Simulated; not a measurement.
# Ca2H2Cl2, r2SCAN: a self-consistent calculation at fixed positions

Program: an electronic-structure code (development build), plane waves with its own PAW datasets. The cell is a known structure type with other elements put in, then strained and with its atoms displaced. It was generated, and needn't be a real material.

## Input

Lengths are in Å, energies in eV and positions fractional. Keys for the starting density, mixing and convergence are left out.

```yaml
crystal:
  lattice:
    - [3.708039, 0.074292, 0.027915]
    - [0.074292, 3.792295, 0.047897]
    - [0.05724, 0.098216, 7.704044]
  atoms:
    - { symbol: Ca, position: [0.003209, 0.502641, 0.148646] }
    - { symbol: Ca, position: [0.509568, 0.98151, 0.865461] }
    - { symbol: H, position: [0.993672, 0.990444, 0.011938] }
    - { symbol: H, position: [0.521566, 0.498945, 0.017321] }
    - { symbol: Cl, position: [0.979585, 0.461113, 0.674732] }
    - { symbol: Cl, position: [0.48344, 0.984705, 0.337564] }
kpoints:
  mp_grid: { grid: [5, 5, 3], shift: [0.5, 0.0, 0.5] }
magnetization:
  spin_polarized: false
scf:
  occupations: { method: gaussian, width: 0.0293 }
  lower_state_search: "off"
hamiltonian:
  pseudopotentials: { kind: paw }
  xc: r2scan
basis:
  ecutwfc: 500
```

## Result

- Free energy: -5852.0347 eV per cell, -975.3391 eV per atom (its zero depends on the PAW datasets)
- Energy extrapolated to zero smearing: -5852.0347 eV per cell
- Valence electrons: 36
- k-points at the start of the run: 38
- Spin: not polarised

Electrons near each atom are the smooth valence density's integral over a sphere (radii in Å: Ca 1.40, H 0.66, Cl 1.28). The spheres may overlap, only waves up to 11 Å⁻¹ are summed, and the values aren't ionic charges.

| Atom | Electrons |
|---|---|
| Ca 1 | 8.48 |
| Ca 2 | 8.44 |
| H 3 | 0.73 |
| H 4 | 0.74 |
| Cl 5 | 6.21 |
| Cl 6 | 6.21 |

Long-wave Fourier components of the smooth valence density, as its integral over the cell times exp(-iG·r), in electrons:

| h k l | d, Å | Re | Im |
|---|---|---|---|
| 0 0 1 | 7.702 | 6.82 | -0.45 |
| 0 0 2 | 3.851 | -5.73 | 0.27 |
| 0 1 0 | 3.789 | 0.07 | 0.25 |
| 1 0 0 | 3.706 | 0.00 | 0.54 |
| 0 1 1 | 3.434 | 0.88 | 3.20 |
| 0 1 -1 | 3.367 | -0.74 | -1.55 |
| 1 0 1 | 3.358 | -1.33 | -1.96 |
| 1 0 -1 | 3.321 | 1.08 | 2.60 |
| 0 1 2 | 2.735 | -0.09 | 15.5 |
| 1 1 0 | 2.703 | -14.3 | -1.79 |
| 1 0 2 | 2.689 | -1.06 | -14.8 |
| 0 1 -2 | 2.668 | 2.54 | -14.5 |
| 1 0 -2 | 2.651 | -1.42 | 14.7 |
| 1 -1 0 | 2.599 | -13.7 | 1.05 |

This state isn't known to be the ground state.
